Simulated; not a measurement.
# Rh4Al2Ca4, a composed functional: a self-consistent calculation at fixed positions

Program: an electronic-structure code (development build), plane waves with its own PAW datasets. The cell is a known structure type with other elements put in, then strained and with its atoms displaced. It was generated, and needn't be a real material.

## Input

Lengths are in Å, energies in eV and positions fractional. Keys for the starting density, mixing and convergence are left out.

```yaml
crystal:
  lattice:
    - [4.77246, 2.829166, -0.008091]
    - [4.833119, -2.932751, 0.041645]
    - [1.534526, 0.048708, -7.489688]
  atoms:
    - { symbol: Rh, position: [0.250487, 0.975807, 0.008875] }
    - { symbol: Rh, position: [0.007636, 0.767028, 0.492212] }
    - { symbol: Rh, position: [0.743922, 0.992278, 0.998476] }
    - { symbol: Rh, position: [0.980192, 0.272129, 0.488654] }
    - { symbol: Al, position: [0.1075, 0.892102, 0.749272] }
    - { symbol: Al, position: [0.895129, 0.096799, 0.256203] }
    - { symbol: Ca, position: [0.497803, 0.207397, 0.650089] }
    - { symbol: Ca, position: [0.77382, 0.523297, 0.847319] }
    - { symbol: Ca, position: [0.518385, 0.788935, 0.343206] }
    - { symbol: Ca, position: [0.21298, 0.485633, 0.152269] }
kpoints:
  mp_grid: { grid: [2, 2, 2], shift: [0, 0, 0] }
magnetization:
  spin_polarized: false
scf:
  occupations: { method: fermi_dirac }
hamiltonian:
  pseudopotentials: { kind: paw }
  xc:
    exchange: hjs_pbesol
    correlation: pbesol
    exx: { coeff: 0.195, omega: 0.258 }
basis:
  ecutwfc: 420
```

## Result

The hybrid ran on the mesh above. Its free energy and density were then corrected to a 4×4×3 mesh, by adding the change that a PBEsol run showed between the two meshes.

- Free energy: -33675.5443 eV per cell, -3367.5544 eV per atom (its zero depends on the PAW datasets)
- Valence electrons: 114
- k-points at the start of the run: 8
- Spin: not polarised

Electrons near each atom are the smooth valence density's integral over a sphere (radii in Å: Rh 1.40, Al 1.40, Ca 1.40). The spheres may overlap, only waves up to 11 Å⁻¹ are summed, and the values aren't ionic charges.

| Atom | Electrons |
|---|---|
| Rh 1 | 16.41 |
| Rh 2 | 16.45 |
| Rh 3 | 16.39 |
| Rh 4 | 16.37 |
| Al 5 | 2.38 |
| Al 6 | 2.59 |
| Ca 7 | 8.50 |
| Ca 8 | 8.47 |
| Ca 9 | 8.53 |
| Ca 10 | 8.50 |

Long-wave Fourier components of the smooth valence density, as its integral over the cell times exp(-iG·r), in electrons:

| h k l | d, Å | Re | Im |
|---|---|---|---|
| 0 0 1 | 7.494 | 0.01 | -2.84 |
| 0 1 0 | 4.968 | 19.4 | 3.53 |
| 1 0 0 | 4.861 | 18.1 | 1.97 |
| 1 1 0 | 4.707 | -3.33 | 0.15 |
| 1 1 1 | 4.397 | -2.23 | 0.35 |
| 0 1 1 | 4.322 | 25.4 | 2.65 |
| 1 0 1 | 4.314 | -27.8 | -3.43 |
| 0 1 -1 | 3.980 | 8.45 | 3.47 |
| 1 0 -1 | 3.877 | -7.46 | 0.54 |
| 0 0 2 | 3.747 | 39.2 | 1.77 |
| 1 1 -1 | 3.673 | 0.09 | -0.45 |
| 1 1 2 | 3.263 | 24.1 | 0.27 |
| 1 0 2 | 3.151 | 10.9 | 3.11 |
| 0 1 2 | 3.129 | 12.5 | 0.57 |

This state isn't known to be the ground state.
